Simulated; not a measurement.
# Cr, r2SCAN: a self-consistent calculation at fixed positions

Program: an electronic-structure code (development build), plane waves with its own PAW datasets. The system is an isolated atom, molecule or cluster in a periodic box.

## Input

Lengths are in Å, energies in eV and positions fractional. Keys for the starting density, mixing and convergence are left out.

```yaml
crystal:
  lattice:
    - [8.107779, 0.0, 0.0]
    - [0.0, 8.107779, 0.0]
    - [0.0, 0.0, 8.107779]
  atoms:
    - { symbol: Cr, position: [0.5, 0.5, 0.5], spin: 2.0 }
kpoints:
  mp_grid: { grid: [1, 1, 1], shift: [0.0, 0.0, 0.0] }
magnetization:
  spin_polarized: true
scf:
  occupations: { method: fermi_dirac, width: 0.0291 }
  lower_state_search: "off"
hamiltonian:
  pseudopotentials: { kind: paw }
  xc: r2scan
basis:
  ecutwfc: 500
```

## Result

- Free energy: -3379.2690 eV per cell, -3379.2690 eV per atom (its zero depends on the PAW datasets)
- Valence electrons: 14
- Spin: collinear
- Total spin moment of the cell: about 6.0 μB

Electrons near each atom are the smooth valence density's integral over a sphere (radii in Å: Cr 1.40). The spheres may overlap, only waves up to 11 Å⁻¹ are summed, and the values aren't ionic charges. The spin moments are the program's own, from other spheres that don't overlap.

| Atom | Electrons | Spin moment, μB |
|---|---|---|
| Cr 1 | 12.79 | 5.97 |

Long-wave Fourier components of the smooth valence density, as its integral over the cell times exp(-iG·r), in electrons:

| h k l | d, Å | Re | Im |
|---|---|---|---|
| 0 0 1 | 8.108 | -13.1 | 0.00 |
| 0 1 0 | 8.108 | -13.1 | 0.00 |
| 1 0 0 | 8.108 | -13.1 | 0.00 |
| 0 1 1 | 5.733 | 12.3 | 0.00 |
| 0 1 -1 | 5.733 | 12.3 | 0.00 |
| 1 0 1 | 5.733 | 12.3 | 0.00 |
| 1 0 -1 | 5.733 | 12.3 | 0.00 |
| 1 1 0 | 5.733 | 12.3 | 0.00 |
| 1 -1 0 | 5.733 | 12.3 | 0.00 |
| 1 1 1 | 4.681 | -11.6 | 0.00 |
| 1 1 -1 | 4.681 | -11.6 | 0.00 |
| 1 -1 1 | 4.681 | -11.6 | 0.00 |
| 1 -1 -1 | 4.681 | -11.6 | 0.00 |
| 0 0 2 | 4.054 | 11.1 | 0.00 |

This state isn't known to be the ground state.
